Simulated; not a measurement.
# O9Pd3Sr6, PBE: a self-consistent calculation at fixed positions

Program: an electronic-structure code (development build), plane waves with its own PAW datasets. The cell is a slab in vacuum. It was generated, and needn't be a real material.

## Input

Lengths are in Å, energies in eV and positions fractional. Keys for the starting density, mixing and convergence are left out.

```yaml
crystal:
  lattice:
    - [3.616433, 0.0, 0.0]
    - [1.421066, -6.814926, 0.0]
    - [0.0, 0.0, 26.34765476]
  atoms:
    - { symbol: O, position: [0.953139, 0.108488, 0.36956035] }
    - { symbol: O, position: [0.856759, 0.282221, 0.50943668] }
    - { symbol: O, position: [0.761376, 0.457702, 0.65396006] }
    - { symbol: Pd, position: [0.007185, 0.008854, 0.29751109] }
    - { symbol: Pd, position: [0.908652, 0.199654, 0.44075568] }
    - { symbol: Pd, position: [0.804023, 0.371003, 0.58194129] }
    - { symbol: O, position: [0.136681, 0.712696, 0.32104356] }
    - { symbol: O, position: [0.063004, 0.894712, 0.46296893] }
    - { symbol: O, position: [0.947756, 0.076681, 0.60619437] }
    - { symbol: O, position: [0.764361, 0.482798, 0.41517345] }
    - { symbol: O, position: [0.666008, 0.655776, 0.55946065] }
    - { symbol: O, position: [0.567435, 0.834345, 0.70248892] }
    - { symbol: Sr, position: [0.318055, 0.362994, 0.34845284] }
    - { symbol: Sr, position: [0.222439, 0.553525, 0.4892902] }
    - { symbol: Sr, position: [0.134726, 0.719589, 0.6301375] }
    - { symbol: Sr, position: [0.576749, 0.839993, 0.39055014] }
    - { symbol: Sr, position: [0.49122, 0.022726, 0.53236912] }
    - { symbol: Sr, position: [0.394499, 0.195351, 0.67611516] }
kpoints:
  mp_grid: { grid: [5, 3, 1], shift: [0.0, 0.0, 0.0] }
magnetization:
  spin_polarized: false
scf:
  occupations: { method: fermi_dirac }
hamiltonian:
  pseudopotentials: { kind: paw }
  xc: pbe
basis:
  ecutwfc: 420
```

## Result

- Free energy: -47299.2333 eV per cell, -2627.7352 eV per atom (its zero depends on the PAW datasets)
- Energy extrapolated to zero smearing: -47299.0347 eV per cell
- Valence electrons: 168
- k-points at the start of the run: 8
- Spin: not polarised

Electrons near each atom are the smooth valence density's integral over a sphere (radii in Å: O 0.95, Pd 1.40, Sr 1.40). The spheres may overlap, only waves up to 11 Å⁻¹ are summed, and the values aren't ionic charges.

| Atom | Electrons |
|---|---|
| O 1 | 5.70 |
| O 2 | 5.76 |
| O 3 | 5.59 |
| Pd 4 | 17.18 |
| Pd 5 | 17.75 |
| Pd 6 | 17.64 |
| O 7 | 5.50 |
| O 8 | 5.60 |
| O 9 | 5.59 |
| O 10 | 5.61 |
| O 11 | 5.62 |
| O 12 | 5.38 |
| Sr 13 | 8.09 |
| Sr 14 | 8.12 |
| Sr 15 | 8.08 |
| Sr 16 | 8.09 |
| Sr 17 | 8.10 |
| Sr 18 | 8.04 |

Long-wave Fourier components of the smooth valence density, as its integral over the cell times exp(-iG·r), in electrons:

| h k l | d, Å | Re | Im |
|---|---|---|---|
| 0 0 1 | 26.348 | -121 | -9.02 |
| 0 0 2 | 13.174 | 26.6 | 4.45 |
| 0 0 3 | 8.783 | 28.1 | 6.77 |
| 0 1 0 | 6.815 | 10.9 | -20.2 |
| 0 1 1 | 6.598 | -0.40 | 1.35 |
| 0 1 -1 | 6.598 | 0.44 | 37.1 |
| 0 0 4 | 6.587 | -19.1 | -7.57 |
| 0 1 2 | 6.053 | -14.9 | 3.01 |
| 0 1 -2 | 6.053 | -15.8 | -32.4 |
| 0 1 3 | 5.384 | 8.33 | 0.48 |
| 0 1 -3 | 5.384 | 11.3 | 10.6 |
| 0 0 5 | 5.269 | -6.13 | -4.29 |
| 0 1 4 | 4.736 | 14.3 | 3.03 |
| 0 1 -4 | 4.736 | 7.10 | 5.13 |

This state isn't known to be the ground state.
